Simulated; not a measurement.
# K2As2Sn2, a composed functional: a self-consistent calculation at fixed positions

Program: an electronic-structure code (development build), plane waves with its own PAW datasets. The cell is a known structure type with other elements put in, at an estimated volume, with no exact symmetry. It was generated, and needn't be a real material.

## Input

Lengths are in Å, energies in eV and positions fractional. Keys for the starting density, mixing and convergence are left out.

```yaml
crystal:
  lattice:
    - [4.09300381, -0.07946162, -0.0547816]
    - [-2.1153185, 3.63331995, 0.0544013]
    - [-0.17149312, 0.09763775, 13.39281264]
  atoms:
    - { symbol: K, position: [0.386208, 0.593792, 0.99292] }
    - { symbol: K, position: [0.643418, 0.326215, 0.494782] }
    - { symbol: As, position: [0.319081, 0.653634, 0.689324] }
    - { symbol: As, position: [0.672882, 0.284519, 0.17093] }
    - { symbol: Sn, position: [0.997314, 0.991128, 0.294912] }
    - { symbol: Sn, position: [0.9623, 0.934013, 0.791284] }
kpoints:
  mp_grid: { grid: [5, 5, 2], shift: [0.0, 0.0, 0.0] }
magnetization:
  spin_polarized: false
scf:
  occupations: { method: gaussian, width: 0.1517 }
  lower_state_search: "off"
hamiltonian:
  pseudopotentials: { kind: paw }
  xc: { exchange: slater, correlation: pbe }
basis:
  ecutwfc: 420
```

## Result

- Free energy: -24071.3272 eV per cell, -4011.8879 eV per atom (its zero depends on the PAW datasets)
- Energy extrapolated to zero smearing: -24071.3228 eV per cell
- Valence electrons: 76
- k-points at the start of the run: 26
- Spin: not polarised

Electrons near each atom are the smooth valence density's integral over a sphere (radii in Å: K 1.40, As 1.40, Sn 1.40). The spheres may overlap, only waves up to 11 Å⁻¹ are summed, and the values aren't ionic charges.

| Atom | Electrons |
|---|---|
| K 1 | 7.83 |
| K 2 | 7.82 |
| As 3 | 13.95 |
| As 4 | 13.82 |
| Sn 5 | 12.10 |
| Sn 6 | 12.21 |

Long-wave Fourier components of the smooth valence density, as the integral over the cell of the density times exp(-iG·r), in electrons:

| h k l | d, Å | Re | Im |
|---|---|---|---|
| 0 0 1 | 13.388 | 1.25 | 0.91 |
| 0 0 2 | 6.694 | -23.2 | -7.13 |
| 0 0 3 | 4.463 | -0.60 | -4.35 |
| 1 -1 0 | 3.614 | 3.54 | 0.72 |
| 0 1 0 | 3.591 | 1.65 | 0.69 |
| 1 -1 -1 | 3.516 | 16.0 | 1.13 |
| 1 0 0 | 3.497 | 0.52 | 2.72 |
| 0 1 1 | 3.481 | -22.4 | -4.00 |
| 1 -1 1 | 3.463 | -12.5 | 5.66 |
| 0 1 -1 | 3.457 | 19.8 | 4.99 |
| 1 0 -1 | 3.396 | -17.7 | 0.76 |
| 1 0 1 | 3.371 | 14.2 | 0.69 |
| 0 0 4 | 3.347 | 15.0 | 6.60 |
| 1 -1 -2 | 3.220 | -8.54 | -20.2 |

This state isn't known to be the ground state.
